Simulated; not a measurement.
# Rh3BLu, PBE0: a self-consistent calculation at fixed positions

Program: an electronic-structure code (development build), plane waves with its own PAW datasets. The cell is strained, with displaced atoms. It was generated, and needn't be a real material.

## Input

Lengths are in Å, energies in eV and positions fractional. Keys for the starting density, mixing and convergence are left out.

```yaml
crystal:
  lattice:
    - [4.184461, -0.001276, -0.001876]
    - [-0.001276, 4.180817, 0.005564]
    - [-0.001876, 0.005564, 4.19151]
  atoms:
    - { symbol: Rh, position: [0.001953, 0.479538, 0.480532] }
    - { symbol: Rh, position: [0.471374, 0.010735, 0.481509] }
    - { symbol: Rh, position: [0.471974, 0.553786, 0.004211] }
    - { symbol: B, position: [0.47245, 0.484784, 0.490062] }
    - { symbol: Lu, position: [0.97719, 0.027198, 0.014226] }
kpoints:
  mp_grid: { grid: [3, 3, 3], shift: [0, 0, 0] }
magnetization:
  spin_polarized: false
scf:
  occupations: { method: fermi_dirac }
hamiltonian:
  pseudopotentials: { kind: paw }
  xc: pbe0
basis:
  ecutwfc: 420
```

## Result

The hybrid ran on the mesh above. Its free energy and density were then corrected to a 4×4×4 mesh, by adding the change that a PBE run showed between the two meshes.

- Free energy: -34102.9198 eV per cell, -6820.5840 eV per atom (its zero depends on the PAW datasets)
- Valence electrons: 79
- k-points at the start of the run: 14
- Spin: not polarised

Electrons near each atom are the smooth valence density's integral over a sphere (radii in Å: Rh 1.40, B 1.15, Lu 1.40). The spheres may overlap, only waves up to 11 Å⁻¹ are summed, and the values aren't ionic charges.

| Atom | Electrons |
|---|---|
| Rh 1 | 16.56 |
| Rh 2 | 16.55 |
| Rh 3 | 16.49 |
| B 4 | 3.47 |
| Lu 5 | 22.92 |

Long-wave Fourier components of the smooth valence density, as its integral over the cell times exp(-iG·r), in electrons:

| h k l | d, Å | Re | Im |
|---|---|---|---|
| 0 0 1 | 4.191 | 4.96 | -5.47 |
| 1 0 0 | 4.184 | 5.11 | -2.36 |
| 0 1 0 | 4.181 | 5.40 | -1.82 |
| 0 1 1 | 2.964 | 7.47 | 1.76 |
| 1 0 -1 | 2.963 | 7.52 | 4.06 |
| 1 0 1 | 2.960 | 7.34 | 1.59 |
| 1 -1 0 | 2.958 | 5.92 | 9.47 |
| 1 1 0 | 2.957 | 7.63 | -4.21 |
| 0 1 -1 | 2.956 | 8.32 | 3.95 |
| 1 -1 -1 | 2.420 | 37.0 | 9.13 |
| 1 1 1 | 2.417 | 39.1 | 0.30 |
| 1 1 -1 | 2.415 | 39.6 | -0.55 |
| 1 -1 1 | 2.414 | 37.8 | 10.1 |
| 0 0 2 | 2.096 | 34.5 | 0.71 |

This state isn't known to be the ground state.
